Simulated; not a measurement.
# Mg8F15, PBE: a self-consistent calculation at fixed positions

Program: an electronic-structure code (development build), plane waves with its own PAW datasets. The cell is a crystal's, with a point defect. It was generated, and needn't be a real material.

## Input

Lengths are in Å, energies in eV and positions fractional. Keys for the starting density, mixing and convergence are left out.

```yaml
crystal:
  lattice:
    - [4.64858398, 4.64858398, 0.0]
    - [-4.64858398, 4.64858398, 0.0]
    - [0.0, 0.0, 6.13613085]
  atoms:
    - { symbol: Mg, position: [0.0, 0.998826265, 0.998502889], spin: 0.3333 }
    - { symbol: Mg, position: [0.0, 0.998826265, 0.501497111], spin: 0.3333 }
    - { symbol: Mg, position: [0.5, 0.5, 0.0] }
    - { symbol: Mg, position: [0.5, 0.5, 0.5] }
    - { symbol: Mg, position: [0.5, 0.0, 0.25] }
    - { symbol: Mg, position: [0.5, 0.0, 0.75] }
    - { symbol: Mg, position: [0.0, 0.5, 0.25] }
    - { symbol: Mg, position: [0.0, 0.501824914, 0.75], spin: 0.3333 }
    - { symbol: F, position: [0.304, 0.0, 0.0] }
    - { symbol: F, position: [0.304, 0.0, 0.5] }
    - { symbol: F, position: [0.804, 0.5, 0.0] }
    - { symbol: F, position: [0.804, 0.5, 0.5] }
    - { symbol: F, position: [0.696, 0.0, 0.0] }
    - { symbol: F, position: [0.696, 0.0, 0.5] }
    - { symbol: F, position: [0.196, 0.5, 0.0] }
    - { symbol: F, position: [0.196, 0.5, 0.5] }
    - { symbol: F, position: [0.5, 0.696, 0.25] }
    - { symbol: F, position: [0.5, 0.696, 0.75] }
    - { symbol: F, position: [0.0, 0.196, 0.25] }
    - { symbol: F, position: [0.0, 0.196, 0.75] }
    - { symbol: F, position: [0.5, 0.304, 0.25] }
    - { symbol: F, position: [0.5, 0.304, 0.75] }
    - { symbol: F, position: [0.0, 0.804, 0.25] }
kpoints:
  mp_grid: { grid: [3, 3, 3], shift: [0.0, 0.0, 0.0] }
magnetization:
  spin_polarized: true
scf:
  occupations: { method: fermi_dirac, width: 0.0224 }
hamiltonian:
  pseudopotentials: { kind: paw }
  xc: pbe
basis:
  ecutwfc: 420
```

## Result

- Free energy: -27552.0152 eV per cell, -1197.9137 eV per atom (its zero depends on the PAW datasets)
- Energy extrapolated to zero smearing: -27552.0152 eV per cell
- Valence electrons: 185
- k-points at the start of the run: 8
- Spin: collinear
- Total spin moment of the cell: about 1.0 μB

Electrons near each atom are the smooth valence density's integral over a sphere (radii in Å: Mg 1.40, F 0.96). The spheres may overlap, only waves up to 11 Å⁻¹ are summed, and the values aren't ionic charges. The spin moments are the program's own, from other spheres that don't overlap.

| Atom | Electrons | Spin moment, μB |
|---|---|---|
| Mg 1 | 9.61 | 0.02 |
| Mg 2 | 9.61 | 0.02 |
| Mg 3 | 9.80 | 0.00 |
| Mg 4 | 9.80 | 0.00 |
| Mg 5 | 9.80 | 0.00 |
| Mg 6 | 9.80 | 0.00 |
| Mg 7 | 9.80 | 0.00 |
| Mg 8 | 9.59 | 0.02 |
| F 9 | 6.77 | 0.01 |
| F 10 | 6.77 | 0.01 |
| F 11 | 6.77 | 0.01 |
| F 12 | 6.77 | 0.01 |
| F 13 | 6.77 | 0.01 |
| F 14 | 6.77 | 0.01 |
| F 15 | 6.77 | 0.01 |
| F 16 | 6.77 | 0.01 |
| F 17 | 6.78 | 0.00 |
| F 18 | 6.78 | 0.01 |
| F 19 | 6.77 | 0.00 |
| F 20 | 6.77 | 0.02 |
| F 21 | 6.78 | 0.00 |
| F 22 | 6.78 | 0.00 |
| F 23 | 6.77 | 0.01 |

Long-wave Fourier components of the smooth valence density, as its integral over the cell times exp(-iG·r), in electrons:

| h k l | d, Å | Re | Im |
|---|---|---|---|
| 0 1 0 | 6.574 | -2.21 | -6.02 |
| 1 0 0 | 6.574 | -6.65 | 0.00 |
| 0 0 1 | 6.136 | 0.00 | -6.44 |
| 1 1 0 | 4.649 | -2.09 | -5.73 |
| 1 -1 0 | 4.649 | -2.09 | 5.73 |
| 0 1 1 | 4.486 | 5.80 | -1.92 |
| 0 1 -1 | 4.486 | -5.80 | 1.92 |
| 1 0 1 | 4.486 | 0.00 | -6.13 |
| 1 0 -1 | 4.486 | 0.00 | 6.13 |
| 1 1 1 | 3.705 | 5.51 | -1.83 |
| 1 1 -1 | 3.705 | -5.51 | 1.83 |
| 1 -1 1 | 3.705 | -5.51 | -1.83 |
| 1 -1 -1 | 3.705 | 5.51 | 1.83 |
| 0 2 0 | 3.287 | 73.1 | -3.52 |

This state isn't known to be the ground state.
